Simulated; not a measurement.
# F4Ni2Ir2Pb2Hf2, PBE: a self-consistent calculation at fixed positions

Program: an electronic-structure code (development build), plane waves with its own PAW datasets. The cell is a stack of two films. It was generated, and needn't be a real material.

## Input

Lengths are in Å, energies in eV and positions fractional. Keys for the starting density, mixing and convergence are left out.

```yaml
crystal:
  lattice:
    - [3.423766, 0.019584, -0.065082]
    - [0.024084, 4.197087, -0.108132]
    - [-0.256538, -0.346591, 13.772396]
  atoms:
    - { symbol: F, position: [0.161407, 0.816429, 0.178574] }
    - { symbol: F, position: [0.606587, 0.727169, 0.023152] }
    - { symbol: F, position: [0.138722, 0.208342, 0.333776] }
    - { symbol: F, position: [0.613264, 0.277109, 0.155124] }
    - { symbol: Ni, position: [0.152819, 0.487792, 0.091886] }
    - { symbol: Ni, position: [0.597158, 0.025585, 0.26208] }
    - { symbol: Ir, position: [0.409392, 0.781075, 0.436131] }
    - { symbol: Ir, position: [0.938467, 0.299694, 0.892714] }
    - { symbol: Pb, position: [0.458697, 0.276669, 0.669909] }
    - { symbol: Pb, position: [0.964555, 0.805512, 0.664188] }
    - { symbol: Hf, position: [0.42334, 0.790728, 0.82659] }
    - { symbol: Hf, position: [0.943114, 0.275511, 0.507636] }
kpoints:
  mp_grid: { grid: [5, 4, 2], shift: [0.5, 0.5, 0.0] }
magnetization:
  spin_polarized: false
scf:
  occupations: { method: fermi_dirac }
  lower_state_search: "off"
hamiltonian:
  pseudopotentials: { kind: paw }
  xc: pbe
basis:
  ecutwfc: 420
```

## Result

- Free energy: -94029.1655 eV per cell, -7835.7638 eV per atom (its zero depends on the PAW datasets)
- Energy extrapolated to zero smearing: -94028.9612 eV per cell
- Valence electrons: 178
- k-points at the start of the run: 20
- Spin: not polarised

Electrons near each atom are the smooth valence density's integral over a sphere (radii in Å: F 0.96, Ni 1.38, Ir 1.40, Pb 1.40, Hf 1.40). The spheres may overlap, only waves up to 11 Å⁻¹ are summed, and the values aren't ionic charges.

| Atom | Electrons |
|---|---|
| F 1 | 6.73 |
| F 2 | 6.61 |
| F 3 | 6.66 |
| F 4 | 6.71 |
| Ni 5 | 17.58 |
| Ni 6 | 17.53 |
| Ir 7 | 15.76 |
| Ir 8 | 15.75 |
| Pb 9 | 12.64 |
| Pb 10 | 12.65 |
| Hf 11 | 24.03 |
| Hf 12 | 24.03 |

Long-wave Fourier components of the smooth valence density, as its integral over the cell times exp(-iG·r), in electrons:

| h k l | d, Å | Re | Im |
|---|---|---|---|
| 0 0 1 | 13.752 | -5.58 | 4.72 |
| 0 0 2 | 6.876 | -1.63 | 1.51 |
| 0 0 3 | 4.584 | -31.7 | -3.15 |
| 0 1 0 | 4.193 | 4.28 | -4.32 |
| 0 1 -1 | 4.068 | -4.59 | 22.5 |
| 0 1 1 | 3.955 | -26.1 | 8.83 |
| 0 1 -2 | 3.663 | -18.6 | -31.6 |
| 0 1 2 | 3.502 | -37.7 | 2.74 |
| 0 0 4 | 3.438 | -6.15 | -4.27 |
| 1 0 0 | 3.422 | -3.76 | -9.67 |
| 1 0 -1 | 3.350 | -8.43 | -8.05 |
| 1 0 1 | 3.292 | -8.43 | -4.65 |
| 0 1 -3 | 3.175 | -18.6 | -21.9 |
| 1 0 -2 | 3.110 | 29.8 | 17.5 |

This state isn't known to be the ground state.
